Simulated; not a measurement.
# Rb2F6Se2, PBEsol: a self-consistent calculation at fixed positions

Program: an electronic-structure code (development build), plane waves with its own PAW datasets. The cell is a known structure type with other elements put in, then strained and with its atoms displaced. It was generated, and needn't be a real material.

## Input

Lengths are in Å, energies in eV and positions fractional. Keys for the starting density, mixing and convergence are left out.

```yaml
crystal:
  lattice:
    - [7.335536, -0.103534, -0.032118]
    - [-0.084695, 6.172954, 0.013178]
    - [-1.479616, 0.03098, 4.881417]
  atoms:
    - { symbol: Rb, position: [0.244743, 0.254654, 0.174408] }
    - { symbol: Rb, position: [0.710629, 0.73462, 0.83136] }
    - { symbol: F, position: [0.879451, 0.247415, 0.73757] }
    - { symbol: F, position: [0.122786, 0.735767, 0.245599] }
    - { symbol: F, position: [0.698909, 0.053576, 0.305528] }
    - { symbol: F, position: [0.317145, 0.528667, 0.637124] }
    - { symbol: F, position: [0.281908, 0.99147, 0.633854] }
    - { symbol: F, position: [0.701548, 0.499496, 0.324464] }
    - { symbol: Se, position: [0.815854, 0.267233, 0.40115] }
    - { symbol: Se, position: [0.179746, 0.746131, 0.558719] }
kpoints:
  mp_grid: { grid: [3, 3, 4], shift: [0.0, 0.5, 0.0] }
magnetization:
  spin_polarized: false
scf:
  occupations: { method: cold, width: 0.0213 }
  lower_state_search: "off"
hamiltonian:
  pseudopotentials: { kind: paw }
  xc: pbesol
basis:
  ecutwfc: 420
```

## Result

- Free energy: -22073.7076 eV per cell, -2207.3708 eV per atom (its zero depends on the PAW datasets)
- Energy extrapolated to zero smearing: -22073.7074 eV per cell
- Valence electrons: 92
- k-points at the start of the run: 19
- Spin: not polarised

Electrons near each atom are the smooth valence density's integral over a sphere (radii in Å: Rb 1.40, F 0.96, Se 1.40). The spheres may overlap, only waves up to 11 Å⁻¹ are summed, and the values aren't ionic charges.

| Atom | Electrons |
|---|---|
| Rb 1 | 7.46 |
| Rb 2 | 7.45 |
| F 3 | 6.83 |
| F 4 | 6.97 |
| F 5 | 6.94 |
| F 6 | 6.83 |
| F 7 | 6.83 |
| F 8 | 6.83 |
| Se 9 | 18.11 |
| Se 10 | 18.15 |

Long-wave Fourier components of the smooth valence density, as its integral over the cell times exp(-iG·r), in electrons:

| h k l | d, Å | Re | Im |
|---|---|---|---|
| 1 0 0 | 7.009 | 11.9 | -0.06 |
| 0 1 0 | 6.171 | -3.61 | -0.69 |
| 0 0 1 | 4.875 | -31.1 | -5.03 |
| 1 0 -1 | 4.703 | -18.4 | 5.97 |
| 1 -1 0 | 4.691 | -23.2 | -0.54 |
| 1 1 0 | 4.574 | 24.0 | -3.22 |
| 0 1 1 | 3.833 | -10.4 | 0.04 |
| 0 1 -1 | 3.818 | 13.7 | -2.02 |
| 1 -1 -1 | 3.779 | 30.7 | -1.92 |
| 1 1 -1 | 3.703 | -31.6 | 1.76 |
| 1 0 1 | 3.543 | 6.47 | 2.20 |
| 2 0 0 | 3.505 | -42.5 | -3.16 |
| 2 0 -1 | 3.351 | 30.8 | -6.25 |
| 1 -1 1 | 3.086 | 17.3 | 6.88 |

This state isn't known to be the ground state.
